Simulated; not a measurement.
# Hf2Se3Ir, a composed functional: a self-consistent calculation at fixed positions

Program: an electronic-structure code (development build), plane waves with its own PAW datasets. The cell is a crystal's, with a point defect. It was generated, and needn't be a real material.

## Input

Lengths are in Å, energies in eV and positions fractional. Keys for the starting density, mixing and convergence are left out.

```yaml
crystal:
  lattice:
    - [0.005746, 4.416347, -0.030025]
    - [4.473152, -2.20245, 0.06441]
    - [-0.497735, 2.257622, -7.544186]
  atoms:
    - { symbol: Hf, position: [0.148734, 0.720445, 0.74117] }
    - { symbol: Hf, position: [0.876197, 0.243399, 0.230773] }
    - { symbol: Se, position: [0.754272, 0.810813, 0.459609] }
    - { symbol: Se, position: [0.458276, 0.716746, 0.020162] }
    - { symbol: Se, position: [0.215446, 0.202391, 0.50805] }
    - { symbol: Ir, position: [0.511078, 0.284383, 0.966267] }
kpoints:
  mp_grid: { grid: [3, 2, 1], shift: [0, 0, 0] }
magnetization:
  spin_polarized: false
scf:
  occupations: { method: fermi_dirac }
hamiltonian:
  pseudopotentials: { kind: paw }
  xc:
    exchange: pbe
    correlation: pbe
    exx: { coeff: 0.15, omega: 0.248 }
basis:
  ecutwfc: 420
```

## Result

The hybrid ran on the mesh above. Its free energy and density were then corrected to a 5×4×3 mesh, by adding the change that a PBE run showed between the two meshes.

- Free energy: -59788.7343 eV per cell, -9964.7891 eV per atom (its zero depends on the PAW datasets)
- Valence electrons: 117
- k-points at the start of the run: 4
- Spin: not polarised

Electrons near each atom are the smooth valence density's integral over a sphere (radii in Å: Hf 1.40, Se 1.40, Ir 1.40). The spheres may overlap, only waves up to 11 Å⁻¹ are summed, and the values aren't ionic charges.

| Atom | Electrons |
|---|---|
| Hf 1 | 23.59 |
| Hf 2 | 23.61 |
| Se 3 | 15.26 |
| Se 4 | 15.32 |
| Se 5 | 15.23 |
| Ir 6 | 16.03 |

Long-wave Fourier components of the smooth valence density, as its integral over the cell times exp(-iG·r), in electrons:

| h k l | d, Å | Re | Im |
|---|---|---|---|
| 0 0 1 | 7.523 | 2.37 | -1.45 |
| 0 1 0 | 4.463 | 0.21 | -0.91 |
| 0 1 -1 | 3.976 | 18.7 | 3.25 |
| 1 -1 1 | 3.867 | 5.20 | -7.04 |
| 1 0 0 | 3.854 | 4.61 | -4.14 |
| 1 0 1 | 3.812 | 7.19 | -2.97 |
| 1 -1 0 | 3.780 | -5.94 | 9.60 |
| 0 0 2 | 3.761 | 7.35 | -0.32 |
| 0 1 1 | 3.714 | -43.6 | -7.83 |
| 1 -1 2 | 3.177 | 56.3 | 8.23 |
| 1 0 -1 | 3.144 | -51.9 | 3.00 |
| 1 0 2 | 3.077 | -45.4 | -6.83 |
| 1 -1 -1 | 3.037 | -45.2 | 5.98 |
| 0 1 -2 | 2.993 | 6.65 | -1.72 |

This state isn't known to be the ground state.
